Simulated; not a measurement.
# CdI2, a composed functional: a self-consistent calculation at fixed positions

Program: an electronic-structure code (development build), plane waves with its own PAW datasets. The cell is strained, with displaced atoms. It was generated, and needn't be a real material.

## Input

Lengths are in Å, energies in eV and positions fractional. Keys for the starting density, mixing and convergence are left out.

```yaml
crystal:
  lattice:
    - [2.243371, 3.774272, 0.053282]
    - [-2.17851, 3.736824, 0.026375]
    - [0.043486, 0.074327, 7.146976]
  atoms:
    - { symbol: Cd, position: [0.997919, 0.930419, 0.015017] }
    - { symbol: I, position: [0.267764, 0.28927, 0.240921] }
    - { symbol: I, position: [0.644629, 0.655156, 0.758306] }
kpoints:
  mp_grid: { grid: [3, 3, 2], shift: [0, 0, 0] }
magnetization:
  spin_polarized: false
scf:
  occupations: { method: cold, width: 0.0156 }
hamiltonian:
  pseudopotentials: { kind: paw }
  xc: { exchange: pbesol, correlation: pbesol, exx: { coeff: 0.099 } }
basis:
  ecutwfc: 420
```

## Result

The hybrid ran on the mesh above. Its free energy and density were then corrected to a 5×5×3 mesh, by adding the change that a PBEsol run showed between the two meshes.

- Free energy: -23080.3115 eV per cell, -7693.4372 eV per atom (its zero depends on the PAW datasets)
- Valence electrons: 54
- k-points at the start of the run: 10
- Spin: not polarised

Electrons near each atom are the smooth valence density's integral over a sphere (radii in Å: Cd 1.40, I 1.40). The spheres may overlap, only waves up to 11 Å⁻¹ are summed, and the values aren't ionic charges.

| Atom | Electrons |
|---|---|
| Cd 1 | 18.52 |
| I 2 | 15.07 |
| I 3 | 15.05 |

Long-wave Fourier components of the smooth valence density, as its integral over the cell times exp(-iG·r), in electrons:

| h k l | d, Å | Re | Im |
|---|---|---|---|
| 0 0 1 | 7.145 | 19.9 | -1.67 |
| 1 0 0 | 3.838 | 6.54 | -2.27 |
| 0 1 0 | 3.782 | 4.14 | 4.74 |
| 1 1 0 | 3.755 | -1.22 | -0.58 |
| 0 0 2 | 3.573 | -8.37 | -2.90 |
| 1 0 1 | 3.411 | -5.95 | -7.01 |
| 1 1 1 | 3.353 | 27.0 | 11.6 |
| 1 0 -1 | 3.352 | 33.4 | 6.92 |
| 0 1 1 | 3.343 | -6.81 | 1.21 |
| 0 1 -1 | 3.342 | 31.6 | 10.6 |
| 1 1 -1 | 3.296 | -2.83 | 0.17 |
| 1 0 2 | 2.643 | 16.7 | -0.82 |
| 1 1 2 | 2.616 | 24.0 | 9.09 |
| 0 1 2 | 2.598 | 16.9 | 3.93 |

This state isn't known to be the ground state.
